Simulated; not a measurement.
# Sn7O16, PBE +U: a self-consistent calculation at fixed positions

Program: an electronic-structure code (development build), plane waves with its own PAW datasets. The cell is a crystal's, with a point defect. It was generated, and needn't be a real material.

## Input

Lengths are in Å, energies in eV and positions fractional. Keys for the starting density, mixing and convergence are left out.

```yaml
crystal:
  lattice:
    - [4.78868173, 4.78868173, 0.0]
    - [-4.78868173, 4.78868173, 0.0]
    - [0.0, 0.0, 6.32105989]
  atoms:
    - { symbol: Sn, position: [0.0, 0.0, 0.5] }
    - { symbol: Sn, position: [0.5, 0.5, 0.0] }
    - { symbol: Sn, position: [0.5, 0.5, 0.5] }
    - { symbol: Sn, position: [0.5, 0.0, 0.25] }
    - { symbol: Sn, position: [0.5, 0.0, 0.75] }
    - { symbol: Sn, position: [0.0, 0.5, 0.25] }
    - { symbol: Sn, position: [0.0, 0.5, 0.75] }
    - { symbol: O, position: [0.304, 0.0, 0.0], spin: 1.0 }
    - { symbol: O, position: [0.304, 0.0, 0.5] }
    - { symbol: O, position: [0.804, 0.5, 0.0] }
    - { symbol: O, position: [0.804, 0.5, 0.5] }
    - { symbol: O, position: [0.696, 0.0, 0.0] }
    - { symbol: O, position: [0.696, 0.0, 0.5] }
    - { symbol: O, position: [0.196, 0.5, 0.0] }
    - { symbol: O, position: [0.196, 0.5, 0.5] }
    - { symbol: O, position: [0.5, 0.696, 0.25] }
    - { symbol: O, position: [0.5, 0.696, 0.75] }
    - { symbol: O, position: [0.0, 0.196, 0.25], spin: 1.0 }
    - { symbol: O, position: [0.0, 0.196, 0.75] }
    - { symbol: O, position: [0.5, 0.304, 0.25] }
    - { symbol: O, position: [0.5, 0.304, 0.75] }
    - { symbol: O, position: [0.0, 0.804, 0.25] }
    - { symbol: O, position: [0.0, 0.804, 0.75], spin: 1.0 }
kpoints:
  mp_grid: { grid: [3, 3, 3], shift: [0.0, 0.0, 0.0] }
magnetization:
  spin_polarized: true
scf:
  occupations: { method: fermi_dirac, width: 0.0393 }
  lower_state_search: full
hamiltonian:
  pseudopotentials: { kind: paw }
  xc: pbe
  hubbard:
    projectors: all-electron-ortho-atomic
    sites: [{ species: O, l: p, u_eff: 7.74 }]
basis:
  ecutwfc: 420
total_charge: -1
```

## Result

- Free energy: -51184.4104 eV per cell, -2225.4091 eV per atom (its zero depends on the PAW datasets)
- Energy extrapolated to zero smearing: -51184.4104 eV per cell
- Valence electrons: 195
- k-points at the start of the run: 10
- Spin: collinear
- Total spin moment of the cell: about 1.0 μB

Electrons near each atom are the smooth valence density's integral over a sphere (radii in Å: Sn 1.40, O 0.95). The spheres may overlap, only waves up to 11 Å⁻¹ are summed, and the values aren't ionic charges. The spin moments are the program's own, from other spheres that don't overlap.

| Atom | Electrons | Spin moment, μB |
|---|---|---|
| Sn 1 | 12.59 | 0.00 |
| Sn 2 | 12.59 | 0.00 |
| Sn 3 | 12.61 | 0.00 |
| Sn 4 | 12.62 | 0.02 |
| Sn 5 | 12.62 | 0.02 |
| Sn 6 | 12.61 | 0.00 |
| Sn 7 | 12.61 | 0.00 |
| O 8 | 5.61 | -0.54 |
| O 9 | 5.88 | 0.01 |
| O 10 | 5.88 | 0.00 |
| O 11 | 5.89 | 0.00 |
| O 12 | 5.61 | -0.54 |
| O 13 | 5.88 | 0.01 |
| O 14 | 5.88 | 0.00 |
| O 15 | 5.89 | 0.00 |
| O 16 | 5.88 | 0.01 |
| O 17 | 5.89 | 0.02 |
| O 18 | 5.52 | 0.83 |
| O 19 | 5.75 | -0.01 |
| O 20 | 5.89 | 0.02 |
| O 21 | 5.88 | 0.01 |
| O 22 | 5.75 | -0.01 |
| O 23 | 5.52 | 0.83 |

Long-wave Fourier components of the smooth valence density, as its integral over the cell times exp(-iG·r), in electrons:

| h k l | d, Å | Re | Im |
|---|---|---|---|
| 0 1 0 | 6.772 | -12.0 | 0.00 |
| 1 0 0 | 6.772 | -11.9 | 0.00 |
| 0 0 1 | 6.321 | -11.7 | 0.00 |
| 1 1 0 | 4.789 | -10.6 | 0.00 |
| 1 -1 0 | 4.789 | -10.6 | 0.00 |
| 0 1 1 | 4.621 | -9.63 | 0.00 |
| 0 1 -1 | 4.621 | -11.2 | 0.00 |
| 1 0 1 | 4.621 | -10.3 | 0.00 |
| 1 0 -1 | 4.621 | -10.3 | 0.00 |
| 1 1 1 | 3.817 | -8.67 | 0.00 |
| 1 1 -1 | 3.817 | -9.93 | 0.00 |
| 1 -1 1 | 3.817 | -9.93 | 0.00 |
| 1 -1 -1 | 3.817 | -8.67 | 0.00 |
| 0 2 0 | 3.386 | 69.7 | 0.00 |

This state isn't known to be the ground state.
